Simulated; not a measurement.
# Cu2I2, PBE: a self-consistent calculation at fixed positions

Program: an electronic-structure code (development build), plane waves with its own PAW datasets. The cell is strained, with displaced atoms. It was generated, and needn't be a real material.

## Input

Lengths are in Å, energies in eV and positions fractional. Keys for the starting density, mixing and convergence are left out.

```yaml
crystal:
  lattice:
    - [-3.034902, 6.274257, 3.049763]
    - [2.939266, 0.037492, 2.879143]
    - [2.933932, 3.06523, 0.042827]
  atoms:
    - { symbol: Cu, position: [0.007711, 0.974957, 0.980265] }
    - { symbol: Cu, position: [0.458263, 0.485024, 0.078101] }
    - { symbol: I, position: [0.140151, 0.299051, 0.250915] }
    - { symbol: I, position: [0.618807, 0.905031, 0.264448] }
kpoints:
  mp_grid: { grid: [3, 5, 5], shift: [0.5, 0.0, 0.5] }
magnetization:
  spin_polarized: false
scf:
  occupations: { method: fermi_dirac }
  lower_state_search: "off"
hamiltonian:
  pseudopotentials: { kind: paw }
  xc: pbe
basis:
  ecutwfc: 420
```

## Result

- Free energy: -28276.2564 eV per cell, -7069.0641 eV per atom (its zero depends on the PAW datasets)
- Energy extrapolated to zero smearing: -28276.2564 eV per cell
- Valence electrons: 72
- k-points at the start of the run: 38
- Spin: not polarised

Electrons near each atom are the smooth valence density's integral over a sphere (radii in Å: Cu 1.40, I 1.40). The spheres may overlap, only waves up to 11 Å⁻¹ are summed, and the values aren't ionic charges.

| Atom | Electrons |
|---|---|
| Cu 1 | 18.49 |
| Cu 2 | 18.69 |
| I 3 | 15.29 |
| I 4 | 15.15 |

Long-wave Fourier components of the smooth valence density, as its integral over the cell times exp(-iG·r), in electrons:

| h k l | d, Å | Re | Im |
|---|---|---|---|
| 1 0 0 | 7.055 | -0.92 | -6.91 |
| 1 0 1 | 3.632 | -0.01 | 5.19 |
| 0 1 1 | 3.560 | -4.75 | 3.84 |
| 2 0 0 | 3.527 | 27.7 | -16.4 |
| 0 1 0 | 3.475 | 5.82 | -3.48 |
| 1 1 1 | 3.453 | 28.9 | 22.9 |
| 1 -1 0 | 3.395 | 33.6 | 19.6 |
| 0 0 1 | 3.390 | 27.7 | -27.5 |
| 2 0 1 | 3.089 | 9.00 | 3.07 |
| 1 -1 -1 | 2.960 | 7.26 | 6.41 |
| 1 1 0 | 2.898 | 8.95 | 4.38 |
| 2 1 1 | 2.784 | -3.41 | 3.79 |
| 2 -1 0 | 2.764 | 5.47 | -16.4 |
| 1 0 -1 | 2.688 | 5.01 | -13.3 |

This state isn't known to be the ground state.
